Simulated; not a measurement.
# Ag2As4Cu2, r2SCAN: a self-consistent calculation at fixed positions

Program: an electronic-structure code (development build), plane waves with its own PAW datasets. The cell is a known structure type with other elements put in, at an estimated volume. It was generated, and needn't be a real material.

## Input

Lengths are in Å, energies in eV and positions fractional. Keys for the starting density, mixing and convergence are left out.

```yaml
crystal:
  lattice:
    - [3.827689, 0.0, 0.0]
    - [0.0, 3.827689, 0.0]
    - [0.0, 0.0, 9.714931]
  atoms:
    - { symbol: Ag, position: [0.25, 0.25, 0.23803] }
    - { symbol: Ag, position: [0.75, 0.75, 0.76197] }
    - { symbol: As, position: [0.75, 0.25, 0.0] }
    - { symbol: As, position: [0.25, 0.75, 0.0] }
    - { symbol: As, position: [0.75, 0.75, 0.34006] }
    - { symbol: As, position: [0.25, 0.25, 0.65994] }
    - { symbol: Cu, position: [0.75, 0.25, 0.5] }
    - { symbol: Cu, position: [0.25, 0.75, 0.5] }
kpoints:
  mp_grid: { grid: [5, 5, 2], shift: [0.0, 0.0, 0.5] }
magnetization:
  spin_polarized: false
scf:
  occupations: { method: fermi_dirac }
  lower_state_search: "off"
hamiltonian:
  pseudopotentials: { kind: paw }
  xc: r2scan
basis:
  ecutwfc: 500
```

## Result

- Free energy: -47926.6303 eV per cell, -5990.8288 eV per atom (its zero depends on the PAW datasets)
- Energy extrapolated to zero smearing: -47926.5449 eV per cell
- Valence electrons: 136
- k-points at the start of the run: 6
- Spin: not polarised

Electrons near each atom are the smooth valence density's integral over a sphere (radii in Å: Ag 1.40, As 1.40, Cu 1.40). The spheres may overlap, only waves up to 11 Å⁻¹ are summed, and the values aren't ionic charges.

| Atom | Electrons |
|---|---|
| Ag 1 | 17.99 |
| Ag 2 | 17.99 |
| As 3 | 13.91 |
| As 4 | 13.91 |
| As 5 | 14.14 |
| As 6 | 14.14 |
| Cu 7 | 18.74 |
| Cu 8 | 18.74 |

Long-wave Fourier components of the smooth valence density, as its integral over the cell times exp(-iG·r), in electrons:

| h k l | d, Å | Re | Im |
|---|---|---|---|
| 0 0 1 | 9.715 | -20.9 | 0.00 |
| 0 0 2 | 4.857 | 16.6 | 0.00 |
| 0 1 1 | 3.561 | -9.26 | 0.00 |
| 0 1 -1 | 3.561 | 9.26 | 0.00 |
| 1 0 1 | 3.561 | -9.26 | 0.00 |
| 1 0 -1 | 3.561 | 9.26 | 0.00 |
| 0 0 3 | 3.238 | 5.73 | 0.00 |
| 0 1 2 | 3.006 | -22.0 | 0.00 |
| 0 1 -2 | 3.006 | 22.0 | 0.00 |
| 1 0 2 | 3.006 | -22.0 | 0.00 |
| 1 0 -2 | 3.006 | 22.0 | 0.00 |
| 1 1 0 | 2.707 | 4.30 | 0.00 |
| 1 -1 0 | 2.707 | -4.30 | 0.00 |
| 1 1 1 | 2.607 | -1.00 | 0.00 |

This state isn't known to be the ground state.
